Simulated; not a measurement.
# Rh4Si4, PBE: a self-consistent calculation at fixed positions

Program: an electronic-structure code (development build), plane waves with its own PAW datasets. The cell matches entry 1540903 of the Crystallography Open Database, at 1.005 times its volume per atom.

## Input

Lengths are in Å, energies in eV and positions fractional. Keys for the starting density, mixing and convergence are left out.

```yaml
crystal:
  lattice:
    - [4.595967, 0.0, 0.0]
    - [0.0, 4.575932, 0.0]
    - [2.172326, 0.0, 4.986855]
  atoms:
    - { symbol: Rh, position: [0.2, 0.8501, 0.1006] }
    - { symbol: Rh, position: [0.3, 0.3501, 0.3994] }
    - { symbol: Rh, position: [0.8, 0.1499, 0.8994] }
    - { symbol: Rh, position: [0.7, 0.6499, 0.6006] }
    - { symbol: Si, position: [0.197, 0.862, 0.606] }
    - { symbol: Si, position: [0.303, 0.362, 0.894] }
    - { symbol: Si, position: [0.803, 0.138, 0.394] }
    - { symbol: Si, position: [0.697, 0.638, 0.106] }
kpoints:
  mp_grid: { grid: [4, 4, 4], shift: [0.5, 0.0, 0.5] }
magnetization:
  spin_polarized: false
scf:
  occupations: { method: fermi_dirac }
  lower_state_search: "off"
hamiltonian:
  pseudopotentials: { kind: paw }
  xc: pbe
basis:
  ecutwfc: 420
```

## Result

- Free energy: -28160.6913 eV per cell, -3520.0864 eV per atom (its zero depends on the PAW datasets)
- Energy extrapolated to zero smearing: -28160.6798 eV per cell
- Valence electrons: 84
- k-points at the start of the run: 24
- Spin: not polarised

Electrons near each atom are the smooth valence density's integral over a sphere (radii in Å: Rh 1.40, Si 1.40). The spheres may overlap, only waves up to 11 Å⁻¹ are summed, and the values aren't ionic charges.

| Atom | Electrons |
|---|---|
| Rh 1 | 16.67 |
| Rh 2 | 16.67 |
| Rh 3 | 16.67 |
| Rh 4 | 16.67 |
| Si 5 | 3.83 |
| Si 6 | 3.83 |
| Si 7 | 3.83 |
| Si 8 | 3.83 |

Long-wave Fourier components of the smooth valence density, as its integral over the cell times exp(-iG·r), in electrons:

| h k l | d, Å | Re | Im |
|---|---|---|---|
| 1 0 1 | 4.134 | -13.8 | 0.00 |
| 0 1 1 | 3.372 | 19.4 | 0.00 |
| 0 1 -1 | 3.372 | 19.4 | 0.00 |
| 1 1 0 | 3.100 | 9.03 | 0.00 |
| 1 -1 0 | 3.100 | 9.03 | 0.00 |
| 1 1 1 | 3.067 | 30.4 | 0.00 |
| 1 -1 1 | 3.067 | -30.4 | 0.00 |
| 1 0 -1 | 2.726 | 29.4 | 0.00 |
| 0 0 2 | 2.493 | 11.2 | 0.00 |
| 1 1 -1 | 2.342 | 15.1 | 0.00 |
| 1 -1 -1 | 2.342 | -15.1 | 0.00 |
| 1 1 2 | 2.301 | -16.2 | 0.00 |
| 1 -1 2 | 2.301 | -16.2 | 0.00 |
| 0 2 0 | 2.288 | -10.0 | 0.00 |

This state isn't known to be the ground state.
